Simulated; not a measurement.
# Mg2Na2Sb2, PBE: a self-consistent calculation at fixed positions

Program: an electronic-structure code (development build), plane waves with its own PAW datasets. The cell is strained, with displaced atoms. It was generated, and needn't be a real material.

## Input

Lengths are in Å, energies in eV and positions fractional. Keys for the starting density, mixing and convergence are left out.

```yaml
crystal:
  lattice:
    - [4.596674, 0.036349, -0.039203]
    - [0.036349, 4.800174, -0.006521]
    - [-0.06437, -0.010707, 7.914799]
  atoms:
    - { symbol: Mg, position: [0.996688, 9.9e-05, 0.999432] }
    - { symbol: Mg, position: [0.497224, 0.503628, 0.998129] }
    - { symbol: Na, position: [0.5016, 0.993484, 0.637047] }
    - { symbol: Na, position: [0.000333, 0.506537, 0.364206] }
    - { symbol: Sb, position: [0.496811, 0.004829, 0.223874] }
    - { symbol: Sb, position: [0.015372, 0.504976, 0.772958] }
kpoints:
  mp_grid: { grid: [4, 4, 3], shift: [0.0, 0.5, 0.0] }
magnetization:
  spin_polarized: false
scf:
  occupations: { method: fermi_dirac }
  lower_state_search: "off"
hamiltonian:
  pseudopotentials: { kind: paw }
  xc: pbe
basis:
  ecutwfc: 420
```

## Result

- Free energy: -19792.4634 eV per cell, -3298.7439 eV per atom (its zero depends on the PAW datasets)
- Energy extrapolated to zero smearing: -19792.4627 eV per cell
- Valence electrons: 68
- k-points at the start of the run: 24
- Spin: not polarised

Electrons near each atom are the smooth valence density's integral over a sphere (radii in Å: Mg 1.40, Na 1.40, Sb 1.40). The spheres may overlap, only waves up to 11 Å⁻¹ are summed, and the values aren't ionic charges.

| Atom | Electrons |
|---|---|
| Mg 1 | 8.86 |
| Mg 2 | 8.87 |
| Na 3 | 8.18 |
| Na 4 | 8.18 |
| Sb 5 | 13.18 |
| Sb 6 | 13.18 |

Long-wave Fourier components of the smooth valence density, as the integral over the cell of the density times exp(-iG·r), in electrons:

| h k l | d, Å | Re | Im |
|---|---|---|---|
| 0 0 1 | 7.914 | 11.8 | 0.23 |
| 0 1 0 | 4.800 | 0.00 | 0.83 |
| 1 0 0 | 4.596 | -0.05 | -1.29 |
| 0 1 -1 | 4.109 | 0.95 | 10.7 |
| 0 1 1 | 4.099 | -0.42 | -11.2 |
| 1 0 -1 | 4.003 | -1.04 | -10.7 |
| 0 0 2 | 3.957 | -7.12 | -0.16 |
| 1 0 1 | 3.946 | 0.50 | 10.1 |
| 1 1 0 | 3.345 | -18.3 | 1.54 |
| 1 -1 0 | 3.294 | -18.2 | 0.68 |
| 1 1 -1 | 3.097 | 21.0 | 0.12 |
| 1 1 1 | 3.066 | 19.6 | 0.35 |
| 0 1 -2 | 3.057 | 0.19 | 18.9 |
| 1 -1 -1 | 3.052 | 21.7 | 0.34 |

This state isn't known to be the ground state.
